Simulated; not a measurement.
# F10Ag2B2, a composed functional: a self-consistent calculation at fixed positions

Program: an electronic-structure code (development build), plane waves with its own PAW datasets. The cell is disordered. It was generated, and needn't be a real material.

## Input

Lengths are in Å, energies in eV and positions fractional. Keys for the starting density, mixing and convergence are left out.

```yaml
crystal:
  lattice:
    - [5.843913, 0.608799, -0.184157]
    - [-0.662956, 5.180505, 0.040142]
    - [0.705635, 2.204593, 6.112969]
  atoms:
    - { symbol: F, position: [0.200202, 0.103908, 0.422793] }
    - { symbol: F, position: [0.756596, 0.0565, 0.123979] }
    - { symbol: F, position: [0.285212, 0.011545, 0.037735] }
    - { symbol: F, position: [0.463333, 0.232325, 0.175849] }
    - { symbol: F, position: [0.847685, 0.843697, 0.905975] }
    - { symbol: F, position: [0.762735, 0.456278, 0.101111] }
    - { symbol: F, position: [0.158591, 0.028189, 0.757469] }
    - { symbol: F, position: [0.441809, 0.419038, 0.404019] }
    - { symbol: F, position: [0.621641, 0.135214, 0.837493] }
    - { symbol: F, position: [0.143188, 0.338876, 0.116752] }
    - { symbol: Ag, position: [0.431338, 0.622529, 0.740618] }
    - { symbol: Ag, position: [0.994656, 0.64905, 0.363932] }
    - { symbol: B, position: [0.738249, 0.112034, 0.503558] }
    - { symbol: B, position: [0.962701, 0.354908, 0.830168] }
kpoints:
  mp_grid: { grid: [3, 4, 3], shift: [0.0, 0.5, 0.5] }
magnetization:
  spin_polarized: false
scf:
  occupations: { method: fermi_dirac }
  lower_state_search: "off"
hamiltonian:
  pseudopotentials: { kind: paw }
  xc: { exchange: { b88: 0.26, pbe: 0.74 }, correlation: pbe }
basis:
  ecutwfc: 420
```

## Result

- Free energy: -23554.9255 eV per cell, -1682.4947 eV per atom (its zero depends on the PAW datasets)
- Energy extrapolated to zero smearing: -23554.6816 eV per cell
- Valence electrons: 114
- k-points at the start of the run: 18
- Spin: not polarised

Electrons near each atom are the smooth valence density's integral over a sphere (radii in Å: F 0.96, Ag 1.40, B 1.15). The spheres may overlap, only waves up to 11 Å⁻¹ are summed, and the values aren't ionic charges.

| Atom | Electrons |
|---|---|
| F 1 | 6.45 |
| F 2 | 6.48 |
| F 3 | 6.44 |
| F 4 | 6.38 |
| F 5 | 6.45 |
| F 6 | 6.46 |
| F 7 | 6.45 |
| F 8 | 6.49 |
| F 9 | 6.50 |
| F 10 | 6.49 |
| Ag 11 | 17.59 |
| Ag 12 | 17.59 |
| B 13 | 1.74 |
| B 14 | 1.76 |

Long-wave Fourier components of the smooth valence density, as its integral over the cell times exp(-iG·r), in electrons:

| h k l | d, Å | Re | Im |
|---|---|---|---|
| 0 0 1 | 6.124 | 8.94 | -5.22 |
| 1 0 0 | 5.829 | -0.99 | -7.95 |
| 0 1 0 | 4.924 | -3.65 | -2.42 |
| 0 1 1 | 4.671 | 0.51 | -3.90 |
| 1 0 1 | 4.521 | -1.83 | -6.55 |
| 1 0 -1 | 3.976 | -7.89 | 27.6 |
| 1 -1 0 | 3.887 | 7.66 | -11.7 |
| 1 1 1 | 3.711 | 11.6 | 18.7 |
| 1 1 0 | 3.647 | 0.89 | 10.1 |
| 1 -1 -1 | 3.582 | 18.1 | -2.72 |
| 0 1 -1 | 3.333 | 24.3 | -15.9 |
| 0 1 2 | 3.105 | -7.10 | -8.58 |
| 0 0 2 | 3.062 | -11.0 | 9.03 |
| 1 -1 1 | 3.046 | -23.2 | 11.2 |

This state isn't known to be the ground state.
